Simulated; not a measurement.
# DyO6C3H3, PBE: a self-consistent calculation at fixed positions

Program: an electronic-structure code (development build), plane waves with its own PAW datasets. The cell comes from a database entry, at a slightly scaled volume.

## Input

Lengths are in Å, energies in eV and positions fractional. Keys for the starting density, mixing and convergence are left out.

```yaml
crystal:
  lattice:
    - [5.174364, 2.987418, 1.312855]
    - [-5.174364, 2.987418, 1.312855]
    - [0.0, -5.974846, 1.312855]
  atoms:
    - { symbol: Dy, position: [0.06803, 0.06803, 0.06803] }
    - { symbol: O, position: [0.1817, 0.1818, 0.785] }
    - { symbol: O, position: [0.785, 0.1817, 0.1818] }
    - { symbol: O, position: [0.1818, 0.785, 0.1817] }
    - { symbol: O, position: [0.4791, 0.4792, 0.7302] }
    - { symbol: O, position: [0.7302, 0.4791, 0.4792] }
    - { symbol: O, position: [0.4792, 0.7302, 0.4791] }
    - { symbol: C, position: [0.4575, 0.4574, 0.9191] }
    - { symbol: C, position: [0.9191, 0.4575, 0.4574] }
    - { symbol: C, position: [0.4574, 0.9191, 0.4575] }
    - { symbol: H, position: [0.693896, 0.693796, 0.213875] }
    - { symbol: H, position: [0.213875, 0.693896, 0.693796] }
    - { symbol: H, position: [0.693796, 0.213875, 0.693896] }
kpoints:
  mp_grid: { grid: [5, 5, 5], shift: [0.0, 0.0, 0.0] }
magnetization:
  spin_polarized: false
scf:
  occupations: { method: fermi_dirac }
  lower_state_search: "off"
hamiltonian:
  pseudopotentials: { kind: paw }
  xc: pbe
basis:
  ecutwfc: 420
```

## Result

- Free energy: -14809.1788 eV per cell, -1139.1676 eV per atom (its zero depends on the PAW datasets)
- Energy extrapolated to zero smearing: -14808.7705 eV per cell
- Valence electrons: 71
- k-points at the start of the run: 23
- Spin: not polarised

Electrons near each atom are the smooth valence density's integral over a sphere (radii in Å: Dy 1.40, O 0.95, C 1.06, H 0.66). The spheres may overlap, only waves up to 11 Å⁻¹ are summed, and the values aren't ionic charges.

| Atom | Electrons |
|---|---|
| Dy 1 | 17.74 |
| O 2 | 6.00 |
| O 3 | 6.00 |
| O 4 | 6.00 |
| O 5 | 5.97 |
| O 6 | 5.97 |
| O 7 | 5.97 |
| C 8 | 5.67 |
| C 9 | 5.67 |
| C 10 | 5.67 |
| H 11 | 0.92 |
| H 12 | 0.92 |
| H 13 | 0.92 |

Long-wave Fourier components of the smooth valence density, as its integral over the cell times exp(-iG·r), in electrons:

| h k l | d, Å | Re | Im |
|---|---|---|---|
| 0 1 -1 | 5.174 | 14.9 | 0.00 |
| 1 0 -1 | 5.174 | 14.9 | 0.00 |
| 1 -1 0 | 5.174 | 14.9 | 0.00 |
| 0 1 0 | 3.606 | 4.66 | -5.80 |
| 0 0 1 | 3.606 | 4.66 | -5.80 |
| 1 0 0 | 3.606 | 4.66 | -5.80 |
| 1 1 -2 | 2.987 | -0.83 | -0.83 |
| 1 -2 1 | 2.987 | -0.83 | -0.83 |
| 2 -1 -1 | 2.987 | -0.83 | 0.83 |
| 1 1 -1 | 2.958 | 15.2 | 9.99 |
| 1 -1 1 | 2.958 | 15.2 | 9.99 |
| 1 -1 -1 | 2.958 | 15.2 | -9.99 |
| 0 2 -2 | 2.587 | 20.1 | 0.01 |
| 2 0 -2 | 2.587 | 20.1 | -0.01 |

This state isn't known to be the ground state.
